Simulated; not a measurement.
# PbS, r2SCAN: a self-consistent calculation at fixed positions

Program: an electronic-structure code (development build), plane waves with its own PAW datasets. The cell matches entry 9008694 of the Crystallography Open Database, at 0.989 times its volume per atom.

## Input

Lengths are in Å, energies in eV and positions fractional. Keys for the starting density, mixing and convergence are left out.

```yaml
crystal:
  lattice:
    - [0.0, 2.95761351, 2.95761351]
    - [2.95761351, 0.0, 2.95761351]
    - [2.95761351, 2.95761351, 0.0]
  atoms:
    - { symbol: Pb, position: [0.0, 0.0, 0.0] }
    - { symbol: S, position: [0.5, 0.5, 0.5] }
kpoints:
  mp_grid: { grid: [5, 5, 5], shift: [0.0, 0.0, 0.0] }
magnetization:
  spin_polarized: false
scf:
  occupations: { method: fermi_dirac }
  lower_state_search: "off"
hamiltonian:
  pseudopotentials: { kind: paw }
  xc: r2scan
basis:
  ecutwfc: 500
```

## Result

- Free energy: -12828.0033 eV per cell, -6414.0016 eV per atom (its zero depends on the PAW datasets)
- Energy extrapolated to zero smearing: -12828.0032 eV per cell
- Valence electrons: 20
- k-points at the start of the run: 10
- Spin: not polarised

Electrons near each atom are the smooth valence density's integral over a sphere (radii in Å: Pb 1.40, S 1.32). The spheres may overlap, only waves up to 11 Å⁻¹ are summed, and the values aren't ionic charges.

| Atom | Electrons |
|---|---|
| Pb 1 | 11.86 |
| S 2 | 5.28 |

Long-wave Fourier components of the smooth valence density, as its integral over the cell times exp(-iG·r), in electrons:

| h k l | d, Å | Re | Im |
|---|---|---|---|
| 0 0 1 | 3.415 | 5.16 | 0.00 |
| 0 1 0 | 3.415 | 5.16 | 0.00 |
| 1 0 0 | 3.415 | 5.16 | 0.00 |
| 1 1 1 | 3.415 | 5.16 | 0.00 |
| 0 1 1 | 2.958 | 9.96 | 0.00 |
| 1 0 1 | 2.958 | 9.96 | 0.00 |
| 1 1 0 | 2.958 | 9.96 | 0.00 |
| 0 1 -1 | 2.091 | 5.59 | 0.00 |
| 1 0 -1 | 2.091 | 5.59 | 0.00 |
| 1 1 2 | 2.091 | 5.59 | 0.00 |
| 1 2 1 | 2.091 | 5.59 | 0.00 |
| 1 -1 0 | 2.091 | 5.59 | 0.00 |
| 2 1 1 | 2.091 | 5.59 | 0.00 |
| 0 1 2 | 1.784 | 3.12 | 0.00 |

This state isn't known to be the ground state.
